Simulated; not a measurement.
# Nb3Mn3Ge3, r2SCAN0: a self-consistent calculation at fixed positions

Program: an electronic-structure code (development build), plane waves with its own PAW datasets. The cell matches entry 1008964 of the Crystallography Open Database, at 0.988 times its volume per atom.

## Input

Lengths are in Å, energies in eV and positions fractional. Keys for the starting density, mixing and convergence are left out.

```yaml
crystal:
  lattice:
    - [6.51438, 0.0, 0.0]
    - [-3.25719, 5.641623, 0.0]
    - [0.0, 0.0, 3.616776]
  atoms:
    - { symbol: Nb, position: [0.582, 0.0, 0.5] }
    - { symbol: Nb, position: [0.418, 0.418, 0.5] }
    - { symbol: Nb, position: [0.0, 0.582, 0.5] }
    - { symbol: Mn, position: [0.252, 0.0, 0.0] }
    - { symbol: Mn, position: [0.748, 0.748, 0.0] }
    - { symbol: Mn, position: [0.0, 0.252, 0.0] }
    - { symbol: Ge, position: [0.3333, 0.6667, 0.0] }
    - { symbol: Ge, position: [0.6667, 0.3333, 0.0] }
    - { symbol: Ge, position: [0.0, 0.0, 0.5] }
kpoints:
  mp_grid: { grid: [2, 2, 4], shift: [0, 0, 0] }
magnetization:
  spin_polarized: false
scf:
  occupations: { method: fermi_dirac }
hamiltonian:
  pseudopotentials: { kind: paw }
  xc: r2scan0
basis:
  ecutwfc: 500
```

## Result

The hybrid ran on the mesh above. Its free energy and density were then corrected to a 3×3×5 mesh, by adding the change that an r2SCAN run showed between the two meshes.

- Free energy: -38297.3621 eV per cell, -4255.2625 eV per atom (its zero depends on the PAW datasets)
- Valence electrons: 126
- k-points at the start of the run: 9
- Spin: not polarised

Electrons near each atom are the smooth valence density's integral over a sphere (radii in Å: Nb 1.40, Mn 1.40, Ge 1.40). The spheres may overlap, only waves up to 11 Å⁻¹ are summed, and the values aren't ionic charges.

| Atom | Electrons |
|---|---|
| Nb 1 | 11.27 |
| Nb 2 | 11.27 |
| Nb 3 | 11.27 |
| Mn 4 | 14.86 |
| Mn 5 | 14.86 |
| Mn 6 | 14.86 |
| Ge 7 | 13.66 |
| Ge 8 | 13.66 |
| Ge 9 | 13.59 |

Long-wave Fourier components of the smooth valence density, as the integral over the cell of the density times exp(-iG·r), in electrons:

| h k l | d, Å | Re | Im |
|---|---|---|---|
| 0 1 0 | 5.642 | 5.24 | 0.00 |
| 1 0 0 | 5.642 | 5.24 | 0.00 |
| 1 -1 0 | 5.642 | 5.23 | 0.00 |
| 0 0 1 | 3.617 | 21.4 | 0.00 |
| 1 1 0 | 3.257 | 10.2 | -8.69 |
| 1 -2 0 | 3.257 | 10.2 | -8.69 |
| 2 -1 0 | 3.257 | 10.2 | 8.69 |
| 0 1 1 | 3.045 | -4.22 | 0.00 |
| 0 1 -1 | 3.045 | -4.22 | 0.00 |
| 1 0 1 | 3.045 | -4.22 | 0.00 |
| 1 0 -1 | 3.045 | -4.22 | 0.00 |
| 1 -1 1 | 3.045 | -4.23 | 0.00 |
| 1 -1 -1 | 3.045 | -4.23 | 0.00 |
| 0 2 0 | 2.821 | 2.59 | 0.00 |

This state isn't known to be the ground state. Spin polarisation was switched off, and a magnetic state may lie much lower.
